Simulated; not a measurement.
# SrAs, r2SCAN: a self-consistent calculation at fixed positions

Program: an electronic-structure code (development build), plane waves with its own PAW datasets. The cell is a known structure type with other elements put in, then strained and with its atoms displaced. It was generated, and needn't be a real material.

## Input

Lengths are in Å, energies in eV and positions fractional. Keys for the starting density, mixing and convergence are left out.

```yaml
crystal:
  lattice:
    - [-0.010945, 2.938291, 2.91644]
    - [3.009762, -0.088196, 2.993691]
    - [2.894762, 2.900542, 0.026804]
  atoms:
    - { symbol: Sr, position: [0.056297, 0.028818, 0.994153] }
    - { symbol: As, position: [0.410908, 0.546947, 0.496913] }
kpoints:
  mp_grid: { grid: [5, 5, 5], shift: [0.0, 0.5, 0.0] }
magnetization:
  spin_polarized: false
scf:
  occupations: { method: fermi_dirac, width: 0.0165 }
  lower_state_search: "off"
hamiltonian:
  pseudopotentials: { kind: paw }
  xc: r2scan
basis:
  ecutwfc: 500
```

## Result

- Free energy: -8420.1683 eV per cell, -4210.0842 eV per atom (its zero depends on the PAW datasets)
- Energy extrapolated to zero smearing: -8420.1669 eV per cell
- Valence electrons: 25
- k-points at the start of the run: 63
- Spin: not polarised

Electrons near each atom are the smooth valence density's integral over a sphere (radii in Å: Sr 1.40, As 1.40). The spheres may overlap, only waves up to 11 Å⁻¹ are summed, and the values aren't ionic charges.

| Atom | Electrons |
|---|---|
| Sr 1 | 8.29 |
| As 2 | 14.21 |

Long-wave Fourier components of the smooth valence density, as the integral over the cell of the density times exp(-iG·r), in electrons:

| h k l | d, Å | Re | Im |
|---|---|---|---|
| 0 1 0 | 3.519 | -5.24 | 2.25 |
| 1 0 0 | 3.398 | -4.25 | -7.68 |
| 1 1 1 | 3.383 | -5.80 | -5.61 |
| 0 0 1 | 3.341 | -5.60 | -0.02 |
| 1 0 1 | 2.961 | 12.7 | 4.14 |
| 0 1 1 | 2.954 | 14.1 | -3.38 |
| 1 1 0 | 2.940 | 13.5 | 0.36 |
| 1 -1 0 | 2.137 | 7.62 | 5.25 |
| 1 2 1 | 2.121 | 9.57 | -1.75 |
| 0 1 -1 | 2.103 | 9.63 | -2.87 |
| 2 1 1 | 2.070 | 6.57 | 3.65 |
| 1 1 2 | 2.049 | 9.17 | 1.10 |
| 1 0 -1 | 2.049 | 8.53 | 2.83 |
| 0 2 1 | 1.823 | -3.64 | 2.87 |

This state isn't known to be the ground state.
